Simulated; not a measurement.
# ReNiF6Sr2, r2SCAN: a self-consistent calculation at fixed positions

Program: an electronic-structure code (development build), plane waves with its own PAW datasets. The cell is a known structure type with other elements put in, at an estimated volume. It was generated, and needn't be a real material.

## Input

Lengths are in Å, energies in eV and positions fractional. Keys for the starting density, mixing and convergence are left out.

```yaml
crystal:
  lattice:
    - [0.0, 5.805985, 0.0]
    - [5.805985, 0.0, 0.0]
    - [2.902992, 2.902992, -4.145135]
  atoms:
    - { symbol: Re, position: [0.5, 0.5, 0.0] }
    - { symbol: Ni, position: [0.0, 0.0, 0.0] }
    - { symbol: F, position: [0.2277, 0.2861, 0.0] }
    - { symbol: F, position: [0.2861, 0.7723, 0.0] }
    - { symbol: F, position: [0.7723, 0.7139, 0.0] }
    - { symbol: F, position: [0.7139, 0.2277, 0.0] }
    - { symbol: F, position: [0.2571, 0.2571, 0.4858] }
    - { symbol: F, position: [0.7429, 0.7429, 0.5142] }
    - { symbol: Sr, position: [0.75, 0.25, 0.5] }
    - { symbol: Sr, position: [0.25, 0.75, 0.5] }
kpoints:
  mp_grid: { grid: [4, 4, 4], shift: [0.0, 0.0, 0.0] }
magnetization:
  spin_polarized: false
scf:
  occupations: { method: tetrahedron }
  lower_state_search: "off"
hamiltonian:
  pseudopotentials: { kind: paw }
  xc: r2scan
basis:
  ecutwfc: 500
```

## Result

- Free energy: -28696.3428 eV per cell, -2869.6343 eV per atom (its zero depends on the PAW datasets)
- Valence electrons: 95
- k-points at the start of the run: 14
- Spin: not polarised

Electrons near each atom are the smooth valence density's integral over a sphere (radii in Å: Re 1.40, Ni 1.38, F 0.96, Sr 1.40). The spheres may overlap, only waves up to 11 Å⁻¹ are summed, and the values aren't ionic charges.

| Atom | Electrons |
|---|---|
| Re 1 | 14.38 |
| Ni 2 | 17.57 |
| F 3 | 6.79 |
| F 4 | 6.79 |
| F 5 | 6.79 |
| F 6 | 6.79 |
| F 7 | 6.78 |
| F 8 | 6.78 |
| Sr 9 | 7.93 |
| Sr 10 | 7.93 |

Long-wave Fourier components of the smooth valence density, as its integral over the cell times exp(-iG·r), in electrons:

| h k l | d, Å | Re | Im |
|---|---|---|---|
| 0 1 0 | 4.756 | 2.67 | 0.00 |
| 0 1 1 | 4.756 | 2.67 | 0.00 |
| 1 0 0 | 4.756 | 2.67 | 0.00 |
| 1 0 1 | 4.756 | 2.67 | 0.00 |
| 0 0 1 | 4.145 | 26.3 | 0.00 |
| 1 1 1 | 4.106 | 25.4 | 0.00 |
| 1 -1 0 | 4.106 | 25.4 | 0.00 |
| 1 1 0 | 2.917 | 19.1 | 0.00 |
| 1 -1 1 | 2.917 | 19.1 | 0.00 |
| 1 -1 -1 | 2.917 | 19.1 | 0.00 |
| 1 1 2 | 2.917 | 19.1 | 0.00 |
| 0 2 1 | 2.903 | 21.3 | 0.00 |
| 2 0 1 | 2.903 | 21.3 | 0.00 |
| 0 1 -1 | 2.495 | 6.26 | 0.00 |

This state isn't known to be the ground state.
